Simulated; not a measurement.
# Ag2Ga2S4, PBE0: a self-consistent calculation at fixed positions

Program: an electronic-structure code (development build), plane waves with its own PAW datasets. The cell is strained, with displaced atoms. It was generated, and needn't be a real material.

## Input

Lengths are in Å, energies in eV and positions fractional. Keys for the starting density, mixing and convergence are left out.

```yaml
crystal:
  lattice:
    - [0.216849, 5.843446, -0.010122]
    - [5.47191, 0.216849, -0.187712]
    - [3.012306, 3.039202, -5.340415]
  atoms:
    - { symbol: Ag, position: [0.01049, 0.999807, 0.002566] }
    - { symbol: Ag, position: [0.744002, 0.233413, 0.513566] }
    - { symbol: Ga, position: [0.499983, 0.504145, 0.000857] }
    - { symbol: Ga, position: [0.257368, 0.756532, 0.493495] }
    - { symbol: S, position: [0.377708, 0.410807, 0.759131] }
    - { symbol: S, position: [0.590159, 0.125151, 0.237987] }
    - { symbol: S, position: [0.888312, 0.825568, 0.736582] }
    - { symbol: S, position: [0.189969, 0.601358, 0.247956] }
kpoints:
  mp_grid: { grid: [2, 3, 2], shift: [0, 0, 0] }
magnetization:
  spin_polarized: false
scf:
  occupations: { method: gaussian, width: 0.0406 }
hamiltonian:
  pseudopotentials: { kind: paw }
  xc: pbe0
basis:
  ecutwfc: 420
```

## Result

The hybrid ran on the mesh above. Its free energy and density were then corrected to a 4×4×4 mesh, by adding the change that a PBE run showed between the two meshes.

- Free energy: -26368.5457 eV per cell, -3296.0682 eV per atom (its zero depends on the PAW datasets)
- Valence electrons: 88
- k-points at the start of the run: 8
- Spin: not polarised

Electrons near each atom are the smooth valence density's integral over a sphere (radii in Å: Ag 1.40, Ga 1.40, S 1.32). The spheres may overlap, only waves up to 11 Å⁻¹ are summed, and the values aren't ionic charges.

| Atom | Electrons |
|---|---|
| Ag 1 | 18.06 |
| Ag 2 | 18.09 |
| Ga 3 | 12.62 |
| Ga 4 | 12.39 |
| S 5 | 5.49 |
| S 6 | 5.56 |
| S 7 | 5.54 |
| S 8 | 5.56 |

Long-wave Fourier components of the smooth valence density, as the integral over the cell of the density times exp(-iG·r), in electrons:

| h k l | d, Å | Re | Im |
|---|---|---|---|
| 0 0 1 | 5.233 | 0.36 | 0.61 |
| 1 0 0 | 5.094 | 2.08 | 2.12 |
| 1 0 1 | 5.092 | 2.12 | -4.42 |
| 0 1 1 | 4.971 | 2.57 | 3.29 |
| 0 1 0 | 4.709 | 5.05 | -3.64 |
| 1 1 1 | 4.143 | 0.08 | -1.78 |
| 1 -1 0 | 3.838 | 0.28 | 0.80 |
| 1 1 2 | 3.330 | 46.5 | -13.9 |
| 1 1 0 | 3.172 | 44.8 | 11.3 |
| 1 -1 -1 | 3.166 | 43.0 | -11.2 |
| 0 1 2 | 3.031 | 4.26 | -5.15 |
| 1 -1 1 | 3.028 | 44.4 | 7.56 |
| 1 0 -1 | 2.994 | 6.56 | -5.95 |
| 1 0 2 | 2.993 | 7.42 | 3.43 |

This state isn't known to be the ground state.
